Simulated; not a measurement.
# Se4Sb4I4, PBE with spin-orbit coupling: a self-consistent calculation at fixed positions

Program: an electronic-structure code (development build), plane waves with its own PAW datasets. The cell is a known structure type with other elements put in, at an estimated volume. It was generated, and needn't be a real material.

## Input

Lengths are in Å, energies in eV and positions fractional. Keys for the starting density, mixing and convergence are left out.

```yaml
crystal:
  lattice:
    - [8.736649, 0.0, 0.0]
    - [0.0, 10.387589, 0.0]
    - [0.0, 0.0, 4.204256]
  atoms:
    - { symbol: Se, position: [0.8404, 0.0498, 0.25] }
    - { symbol: Se, position: [0.1596, 0.9502, 0.75] }
    - { symbol: Se, position: [0.3404, 0.4502, 0.25] }
    - { symbol: Se, position: [0.6596, 0.5498, 0.75] }
    - { symbol: Sb, position: [0.1189, 0.1243, 0.25] }
    - { symbol: Sb, position: [0.8811, 0.8757, 0.75] }
    - { symbol: Sb, position: [0.6189, 0.3757, 0.25] }
    - { symbol: Sb, position: [0.3811, 0.6243, 0.75] }
    - { symbol: I, position: [0.508, 0.8276, 0.25] }
    - { symbol: I, position: [0.492, 0.1724, 0.75] }
    - { symbol: I, position: [0.008, 0.6724, 0.25] }
    - { symbol: I, position: [0.992, 0.3276, 0.75] }
kpoints:
  mp_grid: { grid: [2, 2, 4], shift: [0.5, 0.0, 0.5] }
magnetization:
  noncollinear: true
  spin_orbit: true
scf:
  occupations: { method: fermi_dirac, width: 0.0192 }
hamiltonian:
  pseudopotentials: { kind: paw_fr }
  xc: pbe
basis:
  ecutwfc: 420
```

## Result

- Free energy: -77891.9272 eV per cell, -6490.9939 eV per atom (its zero depends on the PAW datasets)
- Energy extrapolated to zero smearing: -77891.9272 eV per cell
- Valence electrons: 192
- k-points at the start of the run: 4
- Spin: spinor wavefunctions, with every site's spin moment under 0.01 μB

Electrons near each atom are the smooth valence density's integral over a sphere (radii in Å: Se 1.40, Sb 1.40, I 1.40). The spheres may overlap, only waves up to 11 Å⁻¹ are summed, and the values aren't ionic charges.

| Atom | Electrons |
|---|---|
| Se 1 | 15.00 |
| Se 2 | 15.00 |
| Se 3 | 15.00 |
| Se 4 | 15.00 |
| Sb 5 | 12.93 |
| Sb 6 | 12.93 |
| Sb 7 | 12.93 |
| Sb 8 | 12.93 |
| I 9 | 15.06 |
| I 10 | 15.06 |
| I 11 | 15.06 |
| I 12 | 15.06 |

Long-wave Fourier components of the smooth valence density, as its integral over the cell times exp(-iG·r), in electrons:

| h k l | d, Å | Re | Im |
|---|---|---|---|
| 1 1 0 | 6.686 | 28.9 | 0.00 |
| 1 -1 0 | 6.686 | 28.9 | 0.00 |
| 0 2 0 | 5.194 | 13.7 | 0.00 |
| 1 2 0 | 4.465 | -6.77 | 0.00 |
| 1 -2 0 | 4.465 | 6.77 | 0.00 |
| 2 0 0 | 4.368 | 33.1 | 0.00 |
| 2 1 0 | 4.027 | -11.5 | 0.00 |
| 2 -1 0 | 4.027 | 11.5 | 0.00 |
| 0 1 1 | 3.897 | -1.79 | 0.00 |
| 0 1 -1 | 3.897 | 1.79 | 0.00 |
| 1 1 1 | 3.559 | 20.3 | 0.00 |
| 1 1 -1 | 3.559 | -20.3 | 0.00 |
| 1 -1 1 | 3.559 | 20.3 | 0.00 |
| 1 -1 -1 | 3.559 | -20.3 | 0.00 |

This state isn't known to be the ground state.
